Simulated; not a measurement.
# Cu4Sb2, a composed functional: a self-consistent calculation at fixed positions

Program: an electronic-structure code (development build), plane waves with its own PAW datasets. The cell is strained, with displaced atoms. It was generated, and needn't be a real material.

## Input

Lengths are in Å, energies in eV and positions fractional. Keys for the starting density, mixing and convergence are left out.

```yaml
crystal:
  lattice:
    - [4.088737, -0.009339, 0.03006]
    - [-0.009339, 4.050837, -0.075564]
    - [0.045866, -0.115295, 6.355976]
  atoms:
    - { symbol: Cu, position: [0.010054, 0.995515, 0.994252] }
    - { symbol: Cu, position: [0.499742, 0.494221, 0.002542] }
    - { symbol: Cu, position: [0.991957, 0.495699, 0.260417] }
    - { symbol: Cu, position: [0.503166, 0.012353, 0.730462] }
    - { symbol: Sb, position: [0.004065, 0.506655, 0.706004] }
    - { symbol: Sb, position: [0.510876, 0.0018, 0.302518] }
kpoints:
  mp_grid: { grid: [3, 3, 2], shift: [0, 0, 0] }
magnetization:
  spin_polarized: false
scf:
  occupations: { method: fermi_dirac }
hamiltonian:
  pseudopotentials: { kind: paw }
  xc:
    exchange: hjs_pbesol
    correlation: pbesol
    exx: { coeff: 0.265, omega: 0.241 }
basis:
  ecutwfc: 420
```

## Result

The hybrid ran on the mesh above. Its free energy and density were then corrected to a 5×5×3 mesh, by adding the change that a PBEsol run showed between the two meshes.

- Free energy: -39264.0998 eV per cell, -6544.0166 eV per atom (its zero depends on the PAW datasets)
- Valence electrons: 106
- k-points at the start of the run: 10
- Spin: not polarised

Electrons near each atom are the smooth valence density's integral over a sphere (radii in Å: Cu 1.40, Sb 1.40). The spheres may overlap, only waves up to 11 Å⁻¹ are summed, and the values aren't ionic charges.

| Atom | Electrons |
|---|---|
| Cu 1 | 18.56 |
| Cu 2 | 18.55 |
| Cu 3 | 18.47 |
| Cu 4 | 18.49 |
| Sb 5 | 13.03 |
| Sb 6 | 13.01 |

Long-wave Fourier components of the smooth valence density, as its integral over the cell times exp(-iG·r), in electrons:

| h k l | d, Å | Re | Im |
|---|---|---|---|
| 0 0 1 | 6.352 | 24.4 | 0.47 |
| 1 0 0 | 4.088 | -0.03 | 0.56 |
| 0 1 0 | 4.049 | -0.03 | -1.51 |
| 0 1 -1 | 3.473 | -1.64 | -12.8 |
| 1 0 1 | 3.461 | 2.74 | -12.4 |
| 1 0 -1 | 3.416 | -0.05 | 9.98 |
| 0 1 1 | 3.359 | -1.12 | 12.8 |
| 0 0 2 | 3.176 | -14.6 | -0.28 |
| 1 -1 0 | 2.883 | -17.1 | -2.64 |
| 1 1 0 | 2.871 | -16.9 | 1.57 |
| 1 -1 1 | 2.662 | 35.8 | -1.50 |
| 1 1 -1 | 2.632 | 36.9 | -0.64 |
| 1 1 1 | 2.601 | 32.0 | -0.15 |
| 1 -1 -1 | 2.590 | 33.2 | -1.94 |

This state isn't known to be the ground state.
